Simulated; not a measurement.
# Ga8Sr4, PBEsol: a self-consistent calculation at fixed positions

Program: an electronic-structure code (development build), plane waves with its own PAW datasets. The cell is a known structure type with other elements put in, then strained and with its atoms displaced. It was generated, and needn't be a real material.

## Input

Lengths are in Å, energies in eV and positions fractional. Keys for the starting density, mixing and convergence are left out.

```yaml
crystal:
  lattice:
    - [4.41374, 0.06856, -0.131119]
    - [-2.147496, 3.919216, 0.176538]
    - [-0.53761, 0.525425, 18.97613]
  atoms:
    - { symbol: Ga, position: [0.343695, 0.641927, 0.16044] }
    - { symbol: Ga, position: [0.665026, 0.351839, 0.672737] }
    - { symbol: Ga, position: [0.323897, 0.661084, 0.339784] }
    - { symbol: Ga, position: [0.651108, 0.34931, 0.838756] }
    - { symbol: Sr, position: [0.013502, 0.985421, 0.997809] }
    - { symbol: Sr, position: [0.991087, 0.977321, 0.499803] }
    - { symbol: Ga, position: [0.365491, 0.673958, 0.613] }
    - { symbol: Ga, position: [0.686932, 0.287805, 0.12628] }
    - { symbol: Ga, position: [0.333408, 0.665323, 0.883319] }
    - { symbol: Ga, position: [0.660536, 0.323485, 0.388479] }
    - { symbol: Sr, position: [0.006178, 0.970977, 0.256642] }
    - { symbol: Sr, position: [0.982411, 0.969276, 0.752354] }
kpoints:
  mp_grid: { grid: [5, 5, 1], shift: [0.5, 0.5, 0.0] }
magnetization:
  spin_polarized: false
scf:
  occupations: { method: gaussian, width: 0.2569 }
  lower_state_search: "off"
hamiltonian:
  pseudopotentials: { kind: paw }
  xc: pbesol
basis:
  ecutwfc: 420
```

## Result

- Free energy: -43917.9428 eV per cell, -3659.8286 eV per atom (its zero depends on the PAW datasets)
- Energy extrapolated to zero smearing: -43917.7881 eV per cell
- Valence electrons: 144
- k-points at the start of the run: 13
- Spin: not polarised

Electrons near each atom are the smooth valence density's integral over a sphere (radii in Å: Ga 1.40, Sr 1.40). The spheres may overlap, only waves up to 11 Å⁻¹ are summed, and the values aren't ionic charges.

| Atom | Electrons |
|---|---|
| Ga 1 | 11.94 |
| Ga 2 | 11.95 |
| Ga 3 | 11.95 |
| Ga 4 | 11.96 |
| Sr 5 | 7.94 |
| Sr 6 | 7.97 |
| Ga 7 | 11.87 |
| Ga 8 | 11.91 |
| Ga 9 | 11.90 |
| Ga 10 | 11.89 |
| Sr 11 | 8.14 |
| Sr 12 | 8.13 |

Long-wave Fourier components of the smooth valence density, as its integral over the cell times exp(-iG·r), in electrons:

| h k l | d, Å | Re | Im |
|---|---|---|---|
| 0 0 1 | 18.929 | -0.49 | 0.20 |
| 0 0 2 | 9.464 | -18.2 | 2.12 |
| 0 0 3 | 6.309 | -2.65 | -1.48 |
| 0 0 4 | 4.732 | -39.9 | 3.49 |
| 0 1 0 | 3.947 | -17.4 | 2.62 |
| 0 1 1 | 3.909 | 3.96 | -3.92 |
| 1 0 0 | 3.903 | -19.2 | 1.31 |
| 1 0 -1 | 3.841 | 8.65 | 1.50 |
| 0 1 -1 | 3.821 | -2.95 | 0.69 |
| 1 0 1 | 3.804 | -6.13 | -3.38 |
| 1 -1 0 | 3.795 | -14.7 | -0.26 |
| 0 0 5 | 3.786 | -0.79 | 4.52 |
| 1 -1 -1 | 3.778 | -10.7 | -3.39 |
| 0 1 2 | 3.719 | 8.29 | 0.01 |

This state isn't known to be the ground state.
